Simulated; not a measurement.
# Mo2O4, PBE +U: a self-consistent calculation at fixed positions

Program: an electronic-structure code (development build), plane waves with its own PAW datasets. The cell is a known structure type with other elements put in, at an estimated volume. It was generated, and needn't be a real material.

## Input

Lengths are in Å, energies in eV and positions fractional. Keys for the starting density, mixing and convergence are left out.

```yaml
crystal:
  lattice:
    - [4.63873085, 0.0, 0.0]
    - [0.0, 4.63873085, 0.0]
    - [0.0, 0.0, 3.0492775]
  atoms:
    - { symbol: Mo, position: [0.0, 0.0, 0.0], spin: 2.0 }
    - { symbol: Mo, position: [0.5, 0.5, 0.5], spin: 2.0 }
    - { symbol: O, position: [0.304, 0.304, 0.0] }
    - { symbol: O, position: [0.696, 0.696, 0.0] }
    - { symbol: O, position: [0.804, 0.196, 0.5] }
    - { symbol: O, position: [0.196, 0.804, 0.5] }
kpoints:
  mp_grid: { grid: [4, 4, 6], shift: [0.0, 0.0, 0.5] }
magnetization:
  spin_polarized: true
scf:
  occupations: { method: fermi_dirac, width: 0.06 }
hamiltonian:
  pseudopotentials: { kind: paw }
  xc: pbe
  hubbard:
    projectors: all-electron-ortho-atomic
    sites: [{ species: Mo, l: d, u_eff: 3.14 }]
basis:
  ecutwfc: 420
```

## Result

- Free energy: -12176.4966 eV per cell, -2029.4161 eV per atom (its zero depends on the PAW datasets)
- Energy extrapolated to zero smearing: -12176.4905 eV per cell
- Valence electrons: 52
- k-points at the start of the run: 18
- Spin: collinear
- Total spin moment of the cell: about 4.0 μB

Electrons near each atom are the smooth valence density's integral over a sphere (radii in Å: Mo 1.40, O 0.95). The spheres may overlap, only waves up to 11 Å⁻¹ are summed, and the values aren't ionic charges. The spin moments are the program's own, from other spheres that don't overlap.

| Atom | Electrons | Spin moment, μB |
|---|---|---|
| Mo 1 | 13.28 | 1.21 |
| Mo 2 | 13.28 | 1.21 |
| O 3 | 5.84 | -0.04 |
| O 4 | 5.84 | -0.04 |
| O 5 | 5.84 | -0.04 |
| O 6 | 5.84 | -0.04 |

Long-wave Fourier components of the smooth valence density, as its integral over the cell times exp(-iG·r), in electrons:

| h k l | d, Å | Re | Im |
|---|---|---|---|
| 1 1 0 | 3.280 | 18.6 | 0.00 |
| 1 -1 0 | 3.280 | 18.6 | 0.00 |
| 0 1 1 | 2.548 | 7.35 | 0.00 |
| 0 1 -1 | 2.548 | 7.35 | 0.00 |
| 1 0 1 | 2.548 | 7.35 | 0.00 |
| 1 0 -1 | 2.548 | 7.35 | 0.00 |
| 0 2 0 | 2.319 | -0.04 | 0.00 |
| 2 0 0 | 2.319 | -0.04 | 0.00 |
| 1 1 1 | 2.233 | -12.4 | 0.00 |
| 1 1 -1 | 2.233 | -12.4 | 0.00 |
| 1 -1 1 | 2.233 | 12.4 | 0.00 |
| 1 -1 -1 | 2.233 | 12.4 | 0.00 |
| 1 2 0 | 2.075 | 7.62 | 0.00 |
| 1 -2 0 | 2.075 | -7.62 | 0.00 |

This state isn't known to be the ground state.
